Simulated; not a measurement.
# F12Sb2Ba, PBEsol: a self-consistent calculation at fixed positions

Program: an electronic-structure code (development build), plane waves with its own PAW datasets. The cell is a known structure type with other elements put in, at an estimated volume, with no exact symmetry. It was generated, and needn't be a real material.

## Input

Lengths are in Å, energies in eV and positions fractional. Keys for the starting density, mixing and convergence are left out.

```yaml
crystal:
  lattice:
    - [4.77607104, 0.0258522, 0.03880017]
    - [-2.18949425, 4.4121525, -0.01722652]
    - [-1.45546743, -3.13579197, 7.52194318]
  atoms:
    - { symbol: F, position: [0.303023, 0.865298, 0.515812] }
    - { symbol: Sb, position: [0.896546, 0.602749, 0.396321] }
    - { symbol: Sb, position: [0.563095, 0.256691, 0.890863] }
    - { symbol: F, position: [0.180871, 0.013765, 0.769532] }
    - { symbol: F, position: [0.795686, 0.855627, 0.515008] }
    - { symbol: F, position: [0.485385, 0.499234, 0.023422] }
    - { symbol: F, position: [0.63036, 0.476161, 0.767376] }
    - { symbol: F, position: [0.667997, 0.023983, 0.768473] }
    - { symbol: F, position: [0.004981, 0.390071, 0.274168] }
    - { symbol: F, position: [0.507019, 0.370711, 0.272795] }
    - { symbol: F, position: [0.526012, 0.05645, 0.021775] }
    - { symbol: F, position: [0.948012, 0.832389, 0.273313] }
    - { symbol: F, position: [0.974424, 0.515951, 0.024819] }
    - { symbol: Ba, position: [0.000305, 0.995408, 0.999547] }
    - { symbol: F, position: [0.853674, 0.401926, 0.516112] }
kpoints:
  mp_grid: { grid: [5, 5, 3], shift: [0.0, 0.5, 0.5] }
magnetization:
  spin_polarized: false
scf:
  occupations: { method: fermi_dirac, width: 0.1353 }
  lower_state_search: "off"
hamiltonian:
  pseudopotentials: { kind: paw }
  xc: pbesol
basis:
  ecutwfc: 420
```

## Result

- Free energy: -28263.4763 eV per cell, -1884.2318 eV per atom (its zero depends on the PAW datasets)
- Energy extrapolated to zero smearing: -28263.4763 eV per cell
- Valence electrons: 124
- k-points at the start of the run: 38
- Spin: not polarised

Electrons near each atom are the smooth valence density's integral over a sphere (radii in Å: F 0.96, Sb 1.40, Ba 1.40). The spheres may overlap, only waves up to 11 Å⁻¹ are summed, and the values aren't ionic charges.

| Atom | Electrons |
|---|---|
| F 1 | 6.96 |
| Sb 2 | 19.85 |
| Sb 3 | 19.66 |
| F 4 | 7.09 |
| F 5 | 6.98 |
| F 6 | 7.07 |
| F 7 | 7.01 |
| F 8 | 7.04 |
| F 9 | 7.12 |
| F 10 | 7.04 |
| F 11 | 7.08 |
| F 12 | 6.99 |
| F 13 | 6.96 |
| Ba 14 | 7.81 |
| F 15 | 7.11 |

Long-wave Fourier components of the smooth valence density, as the integral over the cell of the density times exp(-iG·r), in electrons:

| h k l | d, Å | Re | Im |
|---|---|---|---|
| 0 0 1 | 7.534 | 6.75 | -0.65 |
| 0 1 -1 | 4.360 | -4.90 | -39.6 |
| 1 0 -1 | 4.191 | -18.7 | 15.4 |
| 1 -1 0 | 4.108 | -6.03 | -34.9 |
| 0 1 0 | 4.086 | -6.91 | -5.10 |
| 1 0 0 | 4.048 | 2.67 | 23.3 |
| 0 0 2 | 3.767 | 9.99 | 20.5 |
| 1 -1 1 | 3.684 | 4.96 | -1.65 |
| 1 -1 -1 | 3.534 | 3.10 | 1.48 |
| 0 1 -2 | 3.523 | -6.92 | 15.3 |
| 1 0 -2 | 3.369 | 10.5 | 2.08 |
| 1 0 1 | 3.157 | -19.5 | -22.9 |
| 0 1 1 | 3.125 | 10.1 | -1.68 |
| 1 -1 2 | 2.848 | 3.46 | 0.23 |

This state isn't known to be the ground state.
